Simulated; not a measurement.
# Cr6Ir2, HSE06: a self-consistent calculation at fixed positions

Program: an electronic-structure code (development build), plane waves with its own PAW datasets. The cell is strained, with displaced atoms. It was generated, and needn't be a real material.

## Input

Lengths are in Å, energies in eV and positions fractional. Keys for the starting density, mixing and convergence are left out.

```yaml
crystal:
  lattice:
    - [4.610512, 0.050597, -0.012793]
    - [0.050597, 4.620363, 0.047089]
    - [-0.012793, 0.047089, 4.629501]
  atoms:
    - { symbol: Cr, position: [0.256017, 0.9901, 0.482948] }
    - { symbol: Cr, position: [0.484665, 0.758841, 0.001992] }
    - { symbol: Cr, position: [0.778609, 0.016482, 0.528775] }
    - { symbol: Cr, position: [0.485974, 0.255633, 0.054393] }
    - { symbol: Cr, position: [0.009544, 0.519037, 0.753041] }
    - { symbol: Cr, position: [0.017616, 0.565938, 0.254361] }
    - { symbol: Ir, position: [0.015734, 0.027248, 0.005972] }
    - { symbol: Ir, position: [0.505833, 0.51067, 0.511901] }
kpoints:
  mp_grid: { grid: [2, 2, 2], shift: [0, 0, 0] }
magnetization:
  spin_polarized: false
scf:
  occupations: { method: fermi_dirac, width: 0.0292 }
hamiltonian:
  pseudopotentials: { kind: paw }
  xc: hse06
basis:
  ecutwfc: 420
```

## Result

The hybrid ran on the mesh above. Its free energy and density were then corrected to a 4×4×4 mesh, by adding the change that a PBE run showed between the two meshes.

- Free energy: -44127.0064 eV per cell, -5515.8758 eV per atom (its zero depends on the PAW datasets)
- Valence electrons: 118
- k-points at the start of the run: 8
- Spin: not polarised

Electrons near each atom are the smooth valence density's integral over a sphere (radii in Å: Cr 1.40, Ir 1.40). The spheres may overlap, only waves up to 11 Å⁻¹ are summed, and the values aren't ionic charges.

| Atom | Electrons |
|---|---|
| Cr 1 | 14.14 |
| Cr 2 | 14.00 |
| Cr 3 | 13.98 |
| Cr 4 | 14.03 |
| Cr 5 | 13.97 |
| Cr 6 | 14.08 |
| Ir 7 | 16.52 |
| Ir 8 | 16.43 |

Long-wave Fourier components of the smooth valence density, as its integral over the cell times exp(-iG·r), in electrons:

| h k l | d, Å | Re | Im |
|---|---|---|---|
| 0 0 1 | 4.629 | -0.49 | -2.73 |
| 0 1 0 | 4.619 | 1.06 | 4.22 |
| 1 0 0 | 4.610 | 1.58 | -5.16 |
| 0 1 1 | 3.303 | 1.79 | -2.87 |
| 1 1 0 | 3.299 | 5.69 | 2.40 |
| 1 0 -1 | 3.276 | 4.44 | -5.63 |
| 1 0 1 | 3.257 | -2.98 | -0.32 |
| 0 1 -1 | 3.237 | 2.17 | -0.52 |
| 1 -1 0 | 3.227 | 1.51 | -2.48 |
| 1 1 1 | 2.700 | 0.26 | -1.75 |
| 1 1 -1 | 2.674 | -6.04 | -1.48 |
| 1 -1 -1 | 2.671 | 7.24 | 1.15 |
| 1 -1 1 | 2.625 | -7.23 | 0.78 |
| 0 0 2 | 2.314 | 27.3 | -6.99 |

This state isn't known to be the ground state.
